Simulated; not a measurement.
# Na4MgZnPb2, r2SCAN: a self-consistent calculation at fixed positions

Program: an electronic-structure code (development build), plane waves with its own PAW datasets. The cell is a crystal's, with a point defect. It was generated, and needn't be a real material.

## Input

Lengths are in Å, energies in eV and positions fractional. Keys for the starting density, mixing and convergence are left out.

```yaml
crystal:
  lattice:
    - [5.11808, 0.012302, 0.048757]
    - [-2.548386, 4.469745, -0.0168]
    - [0.097046, 0.017418, 10.284456]
  atoms:
    - { symbol: Na, position: [0.245826, 0.652869, 0.591135] }
    - { symbol: Na, position: [0.753894, 0.358744, 0.080954] }
    - { symbol: Na, position: [0.286297, 0.694729, 0.943011] }
    - { symbol: Na, position: [0.688079, 0.339103, 0.426676] }
    - { symbol: Mg, position: [0.0281, 0.093735, 0.217379] }
    - { symbol: Zn, position: [0.992393, 0.004145, 0.737571] }
    - { symbol: Pb, position: [0.372286, 0.722388, 0.226556] }
    - { symbol: Pb, position: [0.708159, 0.334859, 0.705705] }
kpoints:
  mp_grid: { grid: [4, 4, 2], shift: [0.0, 0.0, 0.5] }
magnetization:
  spin_polarized: false
scf:
  occupations: { method: fermi_dirac }
  lower_state_search: "off"
hamiltonian:
  pseudopotentials: { kind: paw }
  xc: r2scan
basis:
  ecutwfc: 500
```

## Result

- Free energy: -35048.2935 eV per cell, -4381.0367 eV per atom (its zero depends on the PAW datasets)
- Energy extrapolated to zero smearing: -35048.2740 eV per cell
- Valence electrons: 86
- k-points at the start of the run: 16
- Spin: not polarised

Electrons near each atom are the smooth valence density's integral over a sphere (radii in Å: Na 1.40, Mg 1.40, Zn 1.40, Pb 1.40). The spheres may overlap, only waves up to 11 Å⁻¹ are summed, and the values aren't ionic charges.

| Atom | Electrons |
|---|---|
| Na 1 | 8.32 |
| Na 2 | 8.28 |
| Na 3 | 8.24 |
| Na 4 | 8.27 |
| Mg 5 | 8.82 |
| Zn 6 | 10.97 |
| Pb 7 | 12.18 |
| Pb 8 | 12.14 |

Long-wave Fourier components of the smooth valence density, as its integral over the cell times exp(-iG·r), in electrons:

| h k l | d, Å | Re | Im |
|---|---|---|---|
| 0 0 1 | 10.283 | -0.01 | 1.46 |
| 0 0 2 | 5.141 | -20.4 | -16.6 |
| 0 1 0 | 4.476 | -5.94 | -2.46 |
| 1 0 0 | 4.452 | 3.94 | 1.21 |
| 1 -1 0 | 4.434 | -18.9 | 2.52 |
| 1 0 1 | 4.113 | -3.47 | 2.86 |
| 0 1 1 | 4.109 | 4.85 | 5.87 |
| 0 1 -1 | 4.099 | -0.11 | 3.96 |
| 1 -1 1 | 4.093 | 8.56 | 6.41 |
| 1 0 -1 | 4.059 | 6.24 | -11.2 |
| 1 -1 -1 | 4.050 | -8.66 | 4.52 |
| 0 0 3 | 3.428 | 3.71 | -1.44 |
| 1 0 2 | 3.396 | -9.74 | -5.66 |
| 1 -1 2 | 3.382 | -15.4 | -2.63 |

This state isn't known to be the ground state.
